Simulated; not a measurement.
# SnORh3, LDA: a self-consistent calculation at fixed positions

Program: an electronic-structure code (development build), plane waves with its own PAW datasets. The cell is a known structure type with other elements put in, then strained and with its atoms displaced. It was generated, and needn't be a real material.

## Input

Lengths are in Å, energies in eV and positions fractional. Keys for the starting density, mixing and convergence are left out.

```yaml
crystal:
  lattice:
    - [4.285991, -0.013147, 0.095771]
    - [-0.013147, 4.495139, 0.013638]
    - [0.095771, 0.013638, 4.466486]
  atoms:
    - { symbol: Sn, position: [0.98045, 0.000764, 0.984266] }
    - { symbol: O, position: [0.513587, 0.486247, 0.505543] }
    - { symbol: Rh, position: [0.99239, 0.476617, 0.53719], spin: 1, spin_axis: [-0.90014, -0.18411, 0.39479] }
    - { symbol: Rh, position: [0.539248, 0.01858, 0.521078], spin: 1, spin_axis: [-0.51167, -0.82208, 0.24974] }
    - { symbol: Rh, position: [0.541191, 0.519707, 0.020423], spin: 1, spin_axis: [-0.97115, 0.16368, 0.17345] }
kpoints:
  mp_grid: { grid: [4, 4, 4], shift: [0.5, 0.0, 0.0] }
magnetization:
  noncollinear: true
  spin_orbit: false
scf:
  occupations: { method: gaussian, width: 0.1909 }
hamiltonian:
  pseudopotentials: { kind: paw }
  xc: lda
basis:
  ecutwfc: 420
```

## Result

- Free energy: -25266.2978 eV per cell, -5053.2596 eV per atom (its zero depends on the PAW datasets)
- Energy extrapolated to zero smearing: -25266.2142 eV per cell
- Valence electrons: 71
- k-points at the start of the run: 64
- Spin: spinor wavefunctions, with every site's spin moment under 0.01 μB

Electrons near each atom are the smooth valence density's integral over a sphere (radii in Å: Sn 1.40, O 0.95, Rh 1.40). The spheres may overlap, only waves up to 11 Å⁻¹ are summed, and the values aren't ionic charges.

| Atom | Electrons |
|---|---|
| Sn 1 | 12.11 |
| O 2 | 5.57 |
| Rh 3 | 16.08 |
| Rh 4 | 16.03 |
| Rh 5 | 16.00 |

Long-wave Fourier components of the smooth valence density, as its integral over the cell times exp(-iG·r), in electrons:

| h k l | d, Å | Re | Im |
|---|---|---|---|
| 0 1 0 | 4.495 | -7.92 | -2.39 |
| 0 0 1 | 4.463 | -7.75 | 4.44 |
| 1 0 0 | 4.283 | -7.22 | 9.06 |
| 0 1 1 | 3.177 | 2.27 | 5.66 |
| 1 0 1 | 3.160 | 1.66 | 3.52 |
| 0 1 -1 | 3.157 | 0.75 | 3.59 |
| 1 -1 0 | 3.110 | 1.56 | 1.38 |
| 1 1 0 | 3.091 | 1.71 | -1.33 |
| 1 0 -1 | 3.025 | 2.05 | -2.85 |
| 1 -1 1 | 2.585 | 29.8 | -5.53 |
| 1 1 1 | 2.585 | 28.5 | -7.72 |
| 1 -1 -1 | 2.520 | 30.1 | 1.89 |
| 1 1 -1 | 2.499 | 28.5 | -0.60 |
| 0 2 0 | 2.248 | 32.2 | -1.02 |

This state isn't known to be the ground state.
